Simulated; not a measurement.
# MnAuAs, a composed functional: a self-consistent calculation at fixed positions

Program: an electronic-structure code (development build), plane waves with its own PAW datasets. The cell is a known structure type with other elements put in, then strained and with its atoms displaced. It was generated, and needn't be a real material.

## Input

Lengths are in Å, energies in eV and positions fractional. Keys for the starting density, mixing and convergence are left out.

```yaml
crystal:
  lattice:
    - [-0.023663, 3.128268, 3.100051]
    - [3.09504, -0.028427, 3.104815]
    - [3.082731, 3.120724, -0.016118]
  atoms:
    - { symbol: Mn, position: [0.512558, 0.489696, 0.502418] }
    - { symbol: Au, position: [0.243247, 0.260017, 0.249219] }
    - { symbol: As, position: [0.995689, 0.991988, 0.007548] }
kpoints:
  mp_grid: { grid: [5, 5, 5], shift: [0.0, 0.0, 0.0] }
magnetization:
  spin_polarized: false
scf:
  occupations: { method: fermi_dirac }
  lower_state_search: "off"
hamiltonian:
  pseudopotentials: { kind: paw }
  xc: { exchange: { b88: 0.69, pbe: 0.31 }, correlation: vwn5 }
basis:
  ecutwfc: 420
```

## Result

- Free energy: -22100.2516 eV per cell, -7366.7505 eV per atom (its zero depends on the PAW datasets)
- Energy extrapolated to zero smearing: -22100.0879 eV per cell
- Valence electrons: 49
- k-points at the start of the run: 63
- Spin: not polarised

Electrons near each atom are the smooth valence density's integral over a sphere (radii in Å: Mn 1.40, Au 1.40, As 1.40). The spheres may overlap, only waves up to 11 Å⁻¹ are summed, and the values aren't ionic charges.

| Atom | Electrons |
|---|---|
| Mn 1 | 14.17 |
| Au 2 | 17.99 |
| As 3 | 13.95 |

Long-wave Fourier components of the smooth valence density, as its integral over the cell times exp(-iG·r), in electrons:

| h k l | d, Å | Re | Im |
|---|---|---|---|
| 0 1 0 | 3.616 | -1.17 | -13.7 |
| 1 0 0 | 3.609 | 0.27 | -12.3 |
| 0 0 1 | 3.597 | -0.28 | -13.8 |
| 1 1 1 | 3.572 | -0.13 | 14.1 |
| 1 0 1 | 3.139 | 8.82 | -1.80 |
| 1 1 0 | 3.110 | 8.81 | 0.89 |
| 0 1 1 | 3.100 | 8.84 | 1.27 |
| 1 -1 0 | 2.219 | 24.4 | -0.51 |
| 0 1 -1 | 2.217 | 24.4 | 0.87 |
| 2 1 1 | 2.202 | 24.3 | -0.23 |
| 1 0 -1 | 2.200 | 24.3 | 0.36 |
| 1 1 2 | 2.193 | 24.2 | -0.59 |
| 1 2 1 | 2.192 | 24.2 | 0.28 |
| 1 -1 1 | 1.898 | 0.38 | -5.64 |

This state isn't known to be the ground state.
